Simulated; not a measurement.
# Ga2Ni6Y6, LDA: a self-consistent calculation at fixed positions

Program: an electronic-structure code (development build), plane waves with its own PAW datasets. The cell is a known structure type with other elements put in, then strained and with its atoms displaced. It was generated, and needn't be a real material.

## Input

Lengths are in Å, energies in eV and positions fractional. Keys for the starting density, mixing and convergence are left out.

```yaml
crystal:
  lattice:
    - [4.045777, 0.014667, 0.00404]
    - [2.004797, -4.973493, 0.021958]
    - [-0.012827, 0.051314, -12.861164]
  atoms:
    - { symbol: Ga, position: [0.037329, 0.991222, 0.002374] }
    - { symbol: Ga, position: [0.954487, 0.024334, 0.503991] }
    - { symbol: Ni, position: [0.699217, 0.63341, 0.752725] }
    - { symbol: Ni, position: [0.206848, 0.409403, 0.249869] }
    - { symbol: "Y", position: [0.033938, 0.980647, 0.750139] }
    - { symbol: "Y", position: [0.059372, 0.015179, 0.255465] }
    - { symbol: Ni, position: [0.57728, 0.868969, 0.910593] }
    - { symbol: Ni, position: [0.477356, 0.126065, 0.401032] }
    - { symbol: Ni, position: [0.438984, 0.133847, 0.101557] }
    - { symbol: Ni, position: [0.528528, 0.894643, 0.582529] }
    - { symbol: "Y", position: [0.330115, 0.395092, 0.902906] }
    - { symbol: "Y", position: [0.728108, 0.567851, 0.393567] }
    - { symbol: "Y", position: [0.693819, 0.591411, 0.104026] }
    - { symbol: "Y", position: [0.297617, 0.389637, 0.595518] }
kpoints:
  mp_grid: { grid: [5, 4, 2], shift: [0.5, 0.0, 0.0] }
magnetization:
  spin_polarized: false
scf:
  occupations: { method: cold, width: 0.2024 }
  lower_state_search: "off"
hamiltonian:
  pseudopotentials: { kind: paw }
  xc: lda
basis:
  ecutwfc: 420
```

## Result

- Free energy: -64533.5167 eV per cell, -4609.5369 eV per atom (its zero depends on the PAW datasets)
- Energy extrapolated to zero smearing: -64533.5197 eV per cell
- Valence electrons: 200
- k-points at the start of the run: 22
- Spin: not polarised

Electrons near each atom are the smooth valence density's integral over a sphere (radii in Å: Ga 1.40, Ni 1.38, Y 1.40). The spheres may overlap, only waves up to 11 Å⁻¹ are summed, and the values aren't ionic charges.

| Atom | Electrons |
|---|---|
| Ga 1 | 12.34 |
| Ga 2 | 12.49 |
| Ni 3 | 17.70 |
| Ni 4 | 17.90 |
| Y 5 | 9.00 |
| Y 6 | 9.13 |
| Ni 7 | 17.87 |
| Ni 8 | 17.93 |
| Ni 9 | 17.82 |
| Ni 10 | 17.89 |
| Y 11 | 8.99 |
| Y 12 | 9.03 |
| Y 13 | 9.02 |
| Y 14 | 9.02 |

Long-wave Fourier components of the smooth valence density, as its integral over the cell times exp(-iG·r), in electrons:

| h k l | d, Å | Re | Im |
|---|---|---|---|
| 0 0 1 | 12.861 | -0.56 | -3.47 |
| 0 0 2 | 6.430 | 8.87 | 0.88 |
| 0 1 0 | 4.981 | 33.1 | -1.75 |
| 0 1 -1 | 4.657 | 34.4 | 1.16 |
| 0 1 1 | 4.632 | -39.2 | 8.09 |
| 0 0 3 | 4.287 | -2.71 | 2.60 |
| 0 1 -2 | 3.953 | 42.6 | -0.95 |
| 0 1 2 | 3.922 | 37.9 | -4.89 |
| 1 0 0 | 3.758 | -33.4 | -0.89 |
| 1 1 0 | 3.739 | -45.7 | -3.48 |
| 1 0 1 | 3.608 | -24.3 | -10.5 |
| 1 0 -1 | 3.606 | 24.9 | 2.91 |
| 1 1 -1 | 3.595 | -21.4 | -8.64 |
| 1 1 1 | 3.586 | 20.6 | 2.05 |

This state isn't known to be the ground state.
